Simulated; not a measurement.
# Na2O8Pt6, r2SCAN: a self-consistent calculation at fixed positions

Program: an electronic-structure code (development build), plane waves with its own PAW datasets. The cell is a slab in vacuum. It was generated, and needn't be a real material.

## Input

Lengths are in Å, energies in eV and positions fractional. Keys for the starting density, mixing and convergence are left out.

```yaml
crystal:
  lattice:
    - [5.662359, 0.0, 0.0]
    - [-0.034069, -5.632888, 0.0]
    - [0.0, 0.0, 21.77779625]
  atoms:
    - { symbol: Na, position: [0.02829, 0.011438, 0.53642333] }
    - { symbol: Na, position: [0.504702, 0.465033, 0.39030579] }
    - { symbol: O, position: [0.262195, 0.279516, 0.60969421] }
    - { symbol: O, position: [0.237247, 0.748178, 0.469671] }
    - { symbol: O, position: [0.769615, 0.242026, 0.46882338] }
    - { symbol: O, position: [0.766084, 0.750607, 0.60197168] }
    - { symbol: O, position: [0.74004, 0.776375, 0.47387965] }
    - { symbol: O, position: [0.714693, 0.254181, 0.60313561] }
    - { symbol: O, position: [0.25762, 0.737485, 0.60181556] }
    - { symbol: O, position: [0.247614, 0.253608, 0.4778439] }
    - { symbol: Pt, position: [0.261717, 0.498493, 0.53206102] }
    - { symbol: Pt, position: [0.501451, 0.997831, 0.48060744] }
    - { symbol: Pt, position: [0.711473, 0.498098, 0.53305167] }
    - { symbol: Pt, position: [0.484629, 0.982174, 0.60003369] }
    - { symbol: Pt, position: [0.009862, 0.769867, 0.40531438] }
    - { symbol: Pt, position: [0.002761, 0.24954, 0.39627424] }
kpoints:
  mp_grid: { grid: [3, 3, 1], shift: [0.5, 0.5, 0.0] }
magnetization:
  spin_polarized: false
scf:
  occupations: { method: methfessel_paxton, width: 0.0208 }
  lower_state_search: "off"
hamiltonian:
  pseudopotentials: { kind: paw }
  xc: r2scan
efield:
  axis: 3
  dipole_correction: true
  amplitude: -0.025
basis:
  ecutwfc: 500
```

## Result

- Free energy: -82727.1699 eV per cell, -5170.4481 eV per atom (its zero depends on the PAW datasets)
- Energy extrapolated to zero smearing: -82727.1697 eV per cell
- Valence electrons: 174
- k-points at the start of the run: 5
- Spin: not polarised

Electrons near each atom are the smooth valence density's integral over a sphere (radii in Å: Na 1.40, O 0.95, Pt 1.40). The spheres may overlap, only waves up to 11 Å⁻¹ are summed, and the values aren't ionic charges.

| Atom | Electrons |
|---|---|
| Na 1 | 8.50 |
| Na 2 | 8.20 |
| O 3 | 5.47 |
| O 4 | 5.79 |
| O 5 | 5.68 |
| O 6 | 5.50 |
| O 7 | 5.78 |
| O 8 | 5.54 |
| O 9 | 5.64 |
| O 10 | 5.81 |
| Pt 11 | 17.55 |
| Pt 12 | 17.44 |
| Pt 13 | 17.13 |
| Pt 14 | 17.23 |
| Pt 15 | 16.98 |
| Pt 16 | 16.82 |

Long-wave Fourier components of the smooth valence density, as its integral over the cell times exp(-iG·r), in electrons:

| h k l | d, Å | Re | Im |
|---|---|---|---|
| 0 0 1 | 21.778 | -154 | 1.67 |
| 0 0 2 | 10.889 | 102 | -3.43 |
| 0 0 3 | 7.259 | -40.6 | 4.96 |
| 1 0 0 | 5.662 | -4.77 | -4.26 |
| 0 1 0 | 5.633 | 1.40 | -0.98 |
| 1 0 1 | 5.480 | 6.67 | -16.3 |
| 1 0 -1 | 5.480 | 4.66 | 23.6 |
| 0 1 1 | 5.453 | -3.04 | 5.31 |
| 0 1 -1 | 5.453 | 1.71 | -4.96 |
| 0 0 4 | 5.444 | -6.99 | -5.77 |
| 1 0 2 | 5.024 | -9.46 | 28.7 |
| 1 0 -2 | 5.024 | -6.35 | -32.8 |
| 0 1 2 | 5.003 | 2.03 | -4.22 |
| 0 1 -2 | 5.003 | -4.46 | 7.37 |

This state isn't known to be the ground state.
